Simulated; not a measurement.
# F2O2Pb4Cl2, r2SCAN: a self-consistent calculation at fixed positions

Program: an electronic-structure code (development build), plane waves with its own PAW datasets. The cell is a crystal's, with a point defect. It was generated, and needn't be a real material.

## Input

Lengths are in Å, energies in eV and positions fractional. Keys for the starting density, mixing and convergence are left out.

```yaml
crystal:
  lattice:
    - [-5.660486, -0.127201, 0.058163]
    - [-0.126644, -5.874728, -0.163051]
    - [-8.3e-05, 3.115891, 6.367273]
  atoms:
    - { symbol: F, position: [0.505758, 0.241984, 0.494785] }
    - { symbol: F, position: [0.491418, 0.740028, 0.49233] }
    - { symbol: O, position: [0.997551, 0.251943, 0.498654] }
    - { symbol: Pb, position: [0.999971, 0.739893, 0.48439] }
    - { symbol: Cl, position: [0.778406, 0.252541, 0.998929] }
    - { symbol: Cl, position: [0.224217, 0.745348, 0.99589] }
    - { symbol: O, position: [0.788088, 0.894293, 0.292379] }
    - { symbol: Pb, position: [0.226025, 0.379296, 0.291176] }
    - { symbol: Pb, position: [0.777858, 0.595868, 0.716755] }
    - { symbol: Pb, position: [0.218474, 0.09447, 0.702975] }
kpoints:
  mp_grid: { grid: [3, 4, 3], shift: [0.5, 0.5, 0.5] }
magnetization:
  spin_polarized: false
scf:
  occupations: { method: fermi_dirac }
  lower_state_search: "off"
hamiltonian:
  pseudopotentials: { kind: paw }
  xc: r2scan
basis:
  ecutwfc: 500
```

## Result

- Free energy: -52597.7778 eV per cell, -5259.7778 eV per atom (its zero depends on the PAW datasets)
- Energy extrapolated to zero smearing: -52597.7069 eV per cell
- Valence electrons: 96
- k-points at the start of the run: 18
- Spin: not polarised

Electrons near each atom are the smooth valence density's integral over a sphere (radii in Å: F 0.96, O 0.95, Pb 1.40, Cl 1.28). The spheres may overlap, only waves up to 11 Å⁻¹ are summed, and the values aren't ionic charges.

| Atom | Electrons |
|---|---|
| F 1 | 6.65 |
| F 2 | 6.69 |
| O 3 | 5.58 |
| Pb 4 | 12.71 |
| Cl 5 | 6.15 |
| Cl 6 | 6.14 |
| O 7 | 5.31 |
| Pb 8 | 12.14 |
| Pb 9 | 11.97 |
| Pb 10 | 12.08 |

Long-wave Fourier components of the smooth valence density, as its integral over the cell times exp(-iG·r), in electrons:

| h k l | d, Å | Re | Im |
|---|---|---|---|
| 0 0 1 | 6.277 | -28.8 | 4.20 |
| 1 0 0 | 5.655 | 12.8 | -5.59 |
| 0 1 -1 | 5.432 | 3.91 | -7.25 |
| 0 1 0 | 5.200 | -4.49 | 1.44 |
| 1 0 1 | 4.249 | -6.94 | 2.41 |
| 1 0 -1 | 4.156 | 2.00 | 1.49 |
| 1 1 -1 | 3.982 | -11.4 | -2.62 |
| 1 1 0 | 3.925 | -10.2 | -0.50 |
| 1 -1 1 | 3.857 | 11.0 | 6.07 |
| 1 -1 0 | 3.738 | 8.94 | -7.72 |
| 0 1 -2 | 3.502 | 2.89 | 7.76 |
| 0 1 1 | 3.318 | -1.56 | -0.19 |
| 0 0 2 | 3.139 | 6.77 | 1.34 |
| 1 1 -2 | 2.988 | 32.1 | 5.88 |

This state isn't known to be the ground state.
